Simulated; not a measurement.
# Lu2Mn2Cd2F2, HSE06: a self-consistent calculation at fixed positions

Program: an electronic-structure code (development build), plane waves with its own PAW datasets. The cell is a known structure type with other elements put in, at an estimated volume. It was generated, and needn't be a real material.

## Input

Lengths are in Å, energies in eV and positions fractional. Keys for the starting density, mixing and convergence are left out.

```yaml
crystal:
  lattice:
    - [4.10719, 0.0, 0.0]
    - [0.0, 4.10719, 0.0]
    - [0.0, 0.0, 9.340084]
  atoms:
    - { symbol: Lu, position: [0.25, 0.25, 0.33343] }
    - { symbol: Lu, position: [0.75, 0.75, 0.66657] }
    - { symbol: Mn, position: [0.25, 0.75, 0.0] }
    - { symbol: Mn, position: [0.75, 0.25, 0.0] }
    - { symbol: Cd, position: [0.75, 0.75, 0.1444] }
    - { symbol: Cd, position: [0.25, 0.25, 0.8556] }
    - { symbol: F, position: [0.25, 0.75, 0.5] }
    - { symbol: F, position: [0.75, 0.25, 0.5] }
kpoints:
  mp_grid: { grid: [3, 3, 1], shift: [0, 0, 0] }
magnetization:
  spin_polarized: false
scf:
  occupations: { method: fermi_dirac }
hamiltonian:
  pseudopotentials: { kind: paw }
  xc: hse06
basis:
  ecutwfc: 420
```

## Result

The hybrid ran on the mesh above. Its free energy and density were then corrected to a 5×5×2 mesh, by adding the change that a PBE run showed between the two meshes.

- Free energy: -55388.2767 eV per cell, -6923.5346 eV per atom (its zero depends on the PAW datasets)
- Valence electrons: 134
- k-points at the start of the run: 3
- Spin: not polarised

Electrons near each atom are the smooth valence density's integral over a sphere (radii in Å: Lu 1.40, Mn 1.40, Cd 1.40, F 0.96). The spheres may overlap, only waves up to 11 Å⁻¹ are summed, and the values aren't ionic charges.

| Atom | Electrons |
|---|---|
| Lu 1 | 22.49 |
| Lu 2 | 22.49 |
| Mn 3 | 14.56 |
| Mn 4 | 14.56 |
| Cd 5 | 19.17 |
| Cd 6 | 19.17 |
| F 7 | 6.71 |
| F 8 | 6.71 |

Long-wave Fourier components of the smooth valence density, as its integral over the cell times exp(-iG·r), in electrons:

| h k l | d, Å | Re | Im |
|---|---|---|---|
| 0 0 1 | 9.340 | 15.1 | 0.00 |
| 0 0 2 | 4.670 | 9.18 | 0.00 |
| 0 1 1 | 3.760 | -8.85 | 0.00 |
| 0 1 -1 | 3.760 | 8.85 | 0.00 |
| 1 0 1 | 3.760 | -8.85 | 0.00 |
| 1 0 -1 | 3.760 | 8.85 | 0.00 |
| 0 0 3 | 3.113 | 19.8 | 0.00 |
| 0 1 2 | 3.084 | 56.6 | 0.00 |
| 0 1 -2 | 3.084 | -56.6 | 0.00 |
| 1 0 2 | 3.084 | 56.6 | 0.00 |
| 1 0 -2 | 3.084 | -56.6 | 0.00 |
| 1 1 0 | 2.904 | -28.6 | 0.00 |
| 1 -1 0 | 2.904 | 28.6 | 0.00 |
| 1 1 1 | 2.773 | 9.84 | 0.00 |

This state isn't known to be the ground state.
